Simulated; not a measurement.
# As8Sc8, a composed functional: a self-consistent calculation at fixed positions

Program: an electronic-structure code (development build), plane waves with its own PAW datasets. The cell is a known structure type with other elements put in, at an estimated volume, with no exact symmetry. It was generated, and needn't be a real material.

## Input

Lengths are in Å, energies in eV and positions fractional. Keys for the starting density, mixing and convergence are left out.

```yaml
crystal:
  lattice:
    - [5.69897381, -0.09599731, 0.04551965]
    - [-0.08884913, 5.13651413, -0.01750657]
    - [0.07904964, -0.03284765, 9.81756712]
  atoms:
    - { symbol: As, position: [0.334255, 0.122921, 0.27942] }
    - { symbol: As, position: [0.154047, 0.812592, 0.785594] }
    - { symbol: As, position: [0.856271, 0.374593, 0.718645] }
    - { symbol: As, position: [0.651886, 0.666559, 0.209312] }
    - { symbol: Sc, position: [0.426272, 0.934148, 0.043902] }
    - { symbol: Sc, position: [0.10714, 0.111712, 0.534656] }
    - { symbol: Sc, position: [0.913592, 0.563526, 0.974068] }
    - { symbol: Sc, position: [0.59182, 0.444889, 0.453336] }
    - { symbol: As, position: [0.387303, 0.404828, 0.157537] }
    - { symbol: As, position: [0.086823, 0.572971, 0.645814] }
    - { symbol: As, position: [0.928724, 0.090229, 0.826528] }
    - { symbol: As, position: [0.564719, 0.92672, 0.356178] }
    - { symbol: Sc, position: [0.145589, 0.681428, 0.32718] }
    - { symbol: Sc, position: [0.36677, 0.346499, 0.845489] }
    - { symbol: Sc, position: [0.632344, 0.834872, 0.67594] }
    - { symbol: Sc, position: [0.860861, 0.160061, 0.160365] }
kpoints:
  mp_grid: { grid: [3, 4, 2], shift: [0.0, 0.5, 0.0] }
magnetization:
  spin_polarized: false
scf:
  occupations: { method: gaussian, width: 0.0282 }
  lower_state_search: "off"
hamiltonian:
  pseudopotentials: { kind: paw }
  xc: { exchange: { rpw86: 0.79, b88: 0.21 }, correlation: pbesol }
basis:
  ecutwfc: 420
```

## Result

- Free energy: -56344.2927 eV per cell, -3521.5183 eV per atom (its zero depends on the PAW datasets)
- Energy extrapolated to zero smearing: -56344.2883 eV per cell
- Valence electrons: 208
- k-points at the start of the run: 12
- Spin: not polarised

Electrons near each atom are the smooth valence density's integral over a sphere (radii in Å: As 1.40, Sc 1.40). The spheres may overlap, only waves up to 11 Å⁻¹ are summed, and the values aren't ionic charges.

| Atom | Electrons |
|---|---|
| As 1 | 16.13 |
| As 2 | 15.73 |
| As 3 | 16.48 |
| As 4 | 15.28 |
| Sc 5 | 9.89 |
| Sc 6 | 9.74 |
| Sc 7 | 9.79 |
| Sc 8 | 9.76 |
| As 9 | 15.47 |
| As 10 | 16.40 |
| As 11 | 15.69 |
| As 12 | 15.68 |
| Sc 13 | 9.83 |
| Sc 14 | 9.67 |
| Sc 15 | 9.69 |
| Sc 16 | 9.70 |

Long-wave Fourier components of the smooth valence density, as its integral over the cell times exp(-iG·r), in electrons:

| h k l | d, Å | Re | Im |
|---|---|---|---|
| 0 0 1 | 9.816 | 0.33 | -1.11 |
| 1 0 0 | 5.696 | 0.66 | -5.99 |
| 0 1 0 | 5.134 | -2.29 | 1.38 |
| 1 0 1 | 4.961 | -3.08 | 52.5 |
| 0 0 2 | 4.908 | -50.7 | -2.31 |
| 1 0 -1 | 4.893 | 3.12 | -50.3 |
| 0 1 -1 | 4.561 | -0.94 | 2.04 |
| 0 1 1 | 4.538 | -0.67 | -11.8 |
| 1 -1 0 | 3.880 | -4.81 | -0.83 |
| 1 1 0 | 3.751 | -8.11 | -8.26 |
| 1 0 2 | 3.748 | 4.03 | -2.06 |
| 1 0 -2 | 3.689 | -10.2 | 4.92 |
| 1 -1 1 | 3.628 | 3.16 | -20.2 |
| 1 -1 -1 | 3.589 | 8.52 | 19.4 |

This state isn't known to be the ground state.
